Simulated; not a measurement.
# Co2La2Ge2, r2SCAN: a self-consistent calculation at fixed positions

Program: an electronic-structure code (development build), plane waves with its own PAW datasets. The cell matches entry 1528194 of the Crystallography Open Database, at 0.973 times its volume per atom.

## Input

Lengths are in Å, energies in eV and positions fractional. Keys for the starting density, mixing and convergence are left out.

```yaml
crystal:
  lattice:
    - [4.155916, 0.0, 0.0]
    - [0.0, 4.155916, 0.0]
    - [0.0, 0.0, 6.964182]
  atoms:
    - { symbol: Co, position: [0.0, 0.0, 0.0] }
    - { symbol: Co, position: [0.5, 0.5, 0.0] }
    - { symbol: La, position: [0.0, 0.5, 0.33] }
    - { symbol: La, position: [0.5, 0.0, 0.67] }
    - { symbol: Ge, position: [0.0, 0.5, 0.83] }
    - { symbol: Ge, position: [0.5, 0.0, 0.17] }
kpoints:
  mp_grid: { grid: [4, 4, 3], shift: [0.5, 0.5, 0.0] }
magnetization:
  spin_polarized: false
scf:
  occupations: { method: fermi_dirac, width: 0.133 }
  lower_state_search: "off"
hamiltonian:
  pseudopotentials: { kind: paw }
  xc: r2scan
basis:
  ecutwfc: 500
```

## Result

- Free energy: -31401.4933 eV per cell, -5233.5822 eV per atom (its zero depends on the PAW datasets)
- Energy extrapolated to zero smearing: -31401.3415 eV per cell
- Valence electrons: 84
- k-points at the start of the run: 6
- Spin: not polarised

Electrons near each atom are the smooth valence density's integral over a sphere (radii in Å: Co 1.39, La 1.40, Ge 1.40). The spheres may overlap, only waves up to 11 Å⁻¹ are summed, and the values aren't ionic charges.

| Atom | Electrons |
|---|---|
| Co 1 | 16.89 |
| Co 2 | 16.89 |
| La 3 | 8.38 |
| La 4 | 8.38 |
| Ge 5 | 13.31 |
| Ge 6 | 13.31 |

Long-wave Fourier components of the smooth valence density, as its integral over the cell times exp(-iG·r), in electrons:

| h k l | d, Å | Re | Im |
|---|---|---|---|
| 0 0 1 | 6.964 | 36.0 | 0.00 |
| 0 1 1 | 3.569 | 0.00 | -9.59 |
| 0 1 -1 | 3.569 | 0.00 | 9.59 |
| 1 0 1 | 3.569 | 0.00 | 9.59 |
| 1 0 -1 | 3.569 | 0.00 | -9.59 |
| 0 0 2 | 3.482 | 10.1 | 0.00 |
| 1 1 0 | 2.939 | -1.79 | 0.00 |
| 1 -1 0 | 2.939 | -1.79 | 0.00 |
| 1 1 1 | 2.708 | 18.4 | 0.00 |
| 1 1 -1 | 2.708 | 18.4 | 0.00 |
| 1 -1 1 | 2.708 | 18.4 | 0.00 |
| 1 -1 -1 | 2.708 | 18.4 | 0.00 |
| 0 1 2 | 2.669 | 0.00 | -20.5 |
| 0 1 -2 | 2.669 | 0.00 | 20.5 |

This state isn't known to be the ground state.
